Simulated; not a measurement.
# PrHg, PBE: a self-consistent calculation at fixed positions

Program: an electronic-structure code (development build), plane waves with its own PAW datasets. The cell matches entry 1523854 of the Crystallography Open Database, at 1.011 times its volume per atom.

## Input

Lengths are in Å, energies in eV and positions fractional. Keys for the starting density, mixing and convergence are left out.

```yaml
crystal:
  lattice:
    - [3.812719, 0.0, 0.0]
    - [0.0, 3.812719, 0.0]
    - [0.0, 0.0, 3.812719]
  atoms:
    - { symbol: Pr, position: [0.5, 0.5, 0.5] }
    - { symbol: Hg, position: [0.0, 0.0, 0.0] }
kpoints:
  mp_grid: { grid: [5, 5, 5], shift: [0.0, 0.0, 0.0] }
magnetization:
  spin_polarized: false
scf:
  occupations: { method: fermi_dirac }
  lower_state_search: "off"
hamiltonian:
  pseudopotentials: { kind: paw }
  xc: pbe
basis:
  ecutwfc: 420
```

## Result

- Free energy: -20748.2907 eV per cell, -10374.1454 eV per atom (its zero depends on the PAW datasets)
- Energy extrapolated to zero smearing: -20748.0345 eV per cell
- Valence electrons: 33
- k-points at the start of the run: 10
- Spin: not polarised

Electrons near each atom are the smooth valence density's integral over a sphere (radii in Å: Pr 1.40, Hg 1.40). The spheres may overlap, only waves up to 11 Å⁻¹ are summed, and the values aren't ionic charges.

| Atom | Electrons |
|---|---|
| Pr 1 | 10.41 |
| Hg 2 | 18.67 |

Long-wave Fourier components of the smooth valence density, as its integral over the cell times exp(-iG·r), in electrons:

| h k l | d, Å | Re | Im |
|---|---|---|---|
| 0 0 1 | 3.813 | 7.39 | 0.00 |
| 0 1 0 | 3.813 | 7.39 | 0.00 |
| 1 0 0 | 3.813 | 7.39 | 0.00 |
| 0 1 1 | 2.696 | 16.0 | 0.00 |
| 0 1 -1 | 2.696 | 16.0 | 0.00 |
| 1 0 1 | 2.696 | 16.0 | 0.00 |
| 1 0 -1 | 2.696 | 16.0 | 0.00 |
| 1 1 0 | 2.696 | 16.0 | 0.00 |
| 1 -1 0 | 2.696 | 16.0 | 0.00 |
| 1 1 1 | 2.201 | 5.57 | 0.00 |
| 1 1 -1 | 2.201 | 5.57 | 0.00 |
| 1 -1 1 | 2.201 | 5.57 | 0.00 |
| 1 -1 -1 | 2.201 | 5.57 | 0.00 |
| 0 0 2 | 1.906 | 9.21 | 0.00 |

This state isn't known to be the ground state.
